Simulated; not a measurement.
# O8H2F2, r2SCAN: a self-consistent calculation at fixed positions

Program: an electronic-structure code (development build), plane waves with its own PAW datasets. The cell is a known structure type with other elements put in, at an estimated volume. It was generated, and needn't be a real material.

## Input

Lengths are in Å, energies in eV and positions fractional. Keys for the starting density, mixing and convergence are left out.

```yaml
crystal:
  lattice:
    - [-3.107572, 3.107572, 2.750025]
    - [3.107572, -3.107572, 2.750025]
    - [3.107572, 3.107572, -2.750025]
  atoms:
    - { symbol: O, position: [0.54, 0.35, 0.19] }
    - { symbol: O, position: [0.1, 0.41, 0.31] }
    - { symbol: O, position: [0.16, 0.35, 0.81] }
    - { symbol: O, position: [0.1, 0.79, 0.69] }
    - { symbol: O, position: [0.21, 0.9, 0.31] }
    - { symbol: O, position: [0.65, 0.46, 0.81] }
    - { symbol: O, position: [0.59, 0.9, 0.69] }
    - { symbol: O, position: [0.65, 0.84, 0.19] }
    - { symbol: H, position: [0.5, 0.5, 0.0] }
    - { symbol: H, position: [0.25, 0.75, 0.5] }
    - { symbol: F, position: [0.0, 0.0, 0.0] }
    - { symbol: F, position: [0.75, 0.25, 0.5] }
kpoints:
  mp_grid: { grid: [5, 5, 4], shift: [0.0, 0.0, 0.5] }
magnetization:
  spin_polarized: false
scf:
  occupations: { method: fermi_dirac }
  lower_state_search: "off"
hamiltonian:
  pseudopotentials: { kind: paw }
  xc: r2scan
basis:
  ecutwfc: 500
```

## Result

- Free energy: -6148.2379 eV per cell, -512.3532 eV per atom (its zero depends on the PAW datasets)
- Energy extrapolated to zero smearing: -6147.9838 eV per cell
- Valence electrons: 64
- k-points at the start of the run: 30
- Spin: not polarised

Electrons near each atom are the smooth valence density's integral over a sphere (radii in Å: O 0.95, H 0.66, F 0.96). The spheres may overlap, only waves up to 11 Å⁻¹ are summed, and the values aren't ionic charges.

| Atom | Electrons |
|---|---|
| O 1 | 5.14 |
| O 2 | 5.14 |
| O 3 | 5.14 |
| O 4 | 5.14 |
| O 5 | 5.14 |
| O 6 | 5.14 |
| O 7 | 5.14 |
| O 8 | 5.14 |
| H 9 | 0.61 |
| H 10 | 0.61 |
| F 11 | 6.41 |
| F 12 | 6.41 |

Long-wave Fourier components of the smooth valence density, as its integral over the cell times exp(-iG·r), in electrons:

| h k l | d, Å | Re | Im |
|---|---|---|---|
| 1 0 -1 | 4.119 | 2.41 | -2.41 |
| 0 1 0 | 4.119 | 2.41 | -2.41 |
| 0 1 -1 | 4.119 | 2.41 | 2.41 |
| 1 0 0 | 4.119 | 2.41 | 2.41 |
| 1 -1 1 | 3.108 | 16.2 | 0.00 |
| 1 -1 -1 | 3.108 | 16.2 | 0.00 |
| 2 -1 0 | 2.481 | -0.55 | 0.55 |
| 2 -1 -1 | 2.481 | -0.55 | -0.55 |
| 0 1 1 | 2.481 | -0.55 | -0.55 |
| 0 1 -2 | 2.481 | -0.55 | 0.55 |
| 1 0 1 | 2.481 | -0.55 | 0.55 |
| 1 0 -2 | 2.481 | -0.55 | -0.55 |
| 1 -2 0 | 2.481 | -0.55 | 0.55 |
| 1 -2 1 | 2.481 | -0.55 | -0.55 |

This state isn't known to be the ground state.
